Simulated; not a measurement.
# K2SnF6, a composed functional: a self-consistent calculation at fixed positions

Program: an electronic-structure code (development build), plane waves with its own PAW datasets. The cell is a known structure type with other elements put in, at an estimated volume. It was generated, and needn't be a real material.

## Input

Lengths are in Å, energies in eV and positions fractional. Keys for the starting density, mixing and convergence are left out.

```yaml
crystal:
  lattice:
    - [2.834574, 4.909623, 0.0]
    - [-2.834574, 4.909623, 0.0]
    - [0.0, 0.0, 4.690664]
  atoms:
    - { symbol: K, position: [0.3333, 0.3334, 0.7] }
    - { symbol: K, position: [0.6667, 0.6666, 0.3] }
    - { symbol: Sn, position: [0.0, 0.0, 0.0] }
    - { symbol: F, position: [0.148, 0.704, 0.22] }
    - { symbol: F, position: [0.148, 0.148, 0.22] }
    - { symbol: F, position: [0.704, 0.148, 0.22] }
    - { symbol: F, position: [0.852, 0.296, 0.78] }
    - { symbol: F, position: [0.296, 0.852, 0.78] }
    - { symbol: F, position: [0.852, 0.852, 0.78] }
kpoints:
  mp_grid: { grid: [4, 4, 4], shift: [0.0, 0.0, 0.5] }
magnetization:
  spin_polarized: false
scf:
  occupations: { method: fermi_dirac }
  lower_state_search: "off"
hamiltonian:
  pseudopotentials: { kind: paw }
  xc: { exchange: b88, correlation: vwn5 }
basis:
  ecutwfc: 420
```

## Result

- Free energy: -14146.3839 eV per cell, -1571.8204 eV per atom (its zero depends on the PAW datasets)
- Energy extrapolated to zero smearing: -14146.3839 eV per cell
- Valence electrons: 74
- k-points at the start of the run: 20
- Spin: not polarised

Electrons near each atom are the smooth valence density's integral over a sphere (radii in Å: K 1.40, Sn 1.40, F 0.96). The spheres may overlap, only waves up to 11 Å⁻¹ are summed, and the values aren't ionic charges.

| Atom | Electrons |
|---|---|
| K 1 | 7.82 |
| K 2 | 7.82 |
| Sn 3 | 15.31 |
| F 4 | 6.89 |
| F 5 | 6.88 |
| F 6 | 6.88 |
| F 7 | 6.89 |
| F 8 | 6.88 |
| F 9 | 6.88 |

Long-wave Fourier components of the smooth valence density, as its integral over the cell times exp(-iG·r), in electrons:

| h k l | d, Å | Re | Im |
|---|---|---|---|
| 0 1 0 | 4.910 | 15.7 | 0.00 |
| 1 1 0 | 4.910 | 15.7 | 0.00 |
| 1 0 0 | 4.910 | 15.7 | 0.00 |
| 0 0 1 | 4.691 | 13.6 | 0.00 |
| 0 1 1 | 3.392 | 14.3 | 0.00 |
| 0 1 -1 | 3.392 | 10.8 | 0.00 |
| 1 0 1 | 3.392 | 14.3 | 0.00 |
| 1 0 -1 | 3.392 | 10.8 | 0.00 |
| 1 1 1 | 3.392 | 10.8 | 0.00 |
| 1 1 -1 | 3.392 | 14.3 | 0.00 |
| 1 2 0 | 2.835 | 7.87 | 0.00 |
| 1 -1 0 | 2.835 | 7.87 | 0.00 |
| 2 1 0 | 2.835 | 7.87 | 0.00 |
| 0 2 0 | 2.455 | -11.1 | 0.00 |

This state isn't known to be the ground state.
